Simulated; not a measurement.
# YRbS2, a composed functional: a self-consistent calculation at fixed positions

Program: an electronic-structure code (development build), plane waves with its own PAW datasets. The cell is a known structure type with other elements put in, at an estimated volume. It was generated, and needn't be a real material.

## Input

Lengths are in Å, energies in eV and positions fractional. Keys for the starting density, mixing and convergence are left out.

```yaml
crystal:
  lattice:
    - [4.055723, 0.0, 0.0]
    - [-2.027862, 3.512362, 0.0]
    - [0.0, -2.341571, 7.356565]
  atoms:
    - { symbol: "Y", position: [0.5, 0.0, 0.5] }
    - { symbol: Rb, position: [0.0, 0.0, 0.0] }
    - { symbol: S, position: [0.23444, 0.46888, 0.70332] }
    - { symbol: S, position: [0.76556, 0.53112, 0.29668] }
kpoints:
  mp_grid: { grid: [5, 5, 3], shift: [0.0, 0.0, 0.5] }
magnetization:
  spin_polarized: false
scf:
  occupations: { method: fermi_dirac }
  lower_state_search: "off"
hamiltonian:
  pseudopotentials: { kind: paw }
  xc:
    exchange: { pbe: { weight: 1.0, kappa: 0.684, mu: 0.2235 } }
    correlation: pbesol
basis:
  ecutwfc: 420
```

## Result

- Free energy: -8946.7929 eV per cell, -2236.6982 eV per atom (its zero depends on the PAW datasets)
- Energy extrapolated to zero smearing: -8946.7929 eV per cell
- Valence electrons: 32
- k-points at the start of the run: 24
- Spin: not polarised

Electrons near each atom are the smooth valence density's integral over a sphere (radii in Å: Y 1.40, Rb 1.40, S 1.32). The spheres may overlap, only waves up to 11 Å⁻¹ are summed, and the values aren't ionic charges.

| Atom | Electrons |
|---|---|
| Y 1 | 8.80 |
| Rb 2 | 7.50 |
| S 3 | 5.40 |
| S 4 | 5.40 |

Long-wave Fourier components of the smooth valence density, as its integral over the cell times exp(-iG·r), in electrons:

| h k l | d, Å | Re | Im |
|---|---|---|---|
| 0 0 1 | 7.357 | -4.81 | 0.00 |
| 0 0 2 | 3.678 | 5.55 | 0.00 |
| 0 1 -1 | 3.469 | -0.41 | 0.00 |
| 1 -1 0 | 3.469 | -0.41 | 0.00 |
| 1 0 0 | 3.469 | -0.41 | 0.00 |
| 0 1 0 | 3.347 | 4.30 | 0.00 |
| 1 -1 1 | 3.347 | 4.30 | 0.00 |
| 1 0 -1 | 3.347 | 4.30 | 0.00 |
| 0 1 -2 | 2.963 | 14.2 | 0.00 |
| 1 0 1 | 2.963 | 14.2 | 0.00 |
| 1 -1 -1 | 2.963 | 14.2 | 0.00 |
| 0 1 1 | 2.748 | 1.13 | 0.00 |
| 1 0 -2 | 2.748 | 1.13 | 0.00 |
| 1 -1 2 | 2.748 | 1.13 | 0.00 |

This state isn't known to be the ground state.
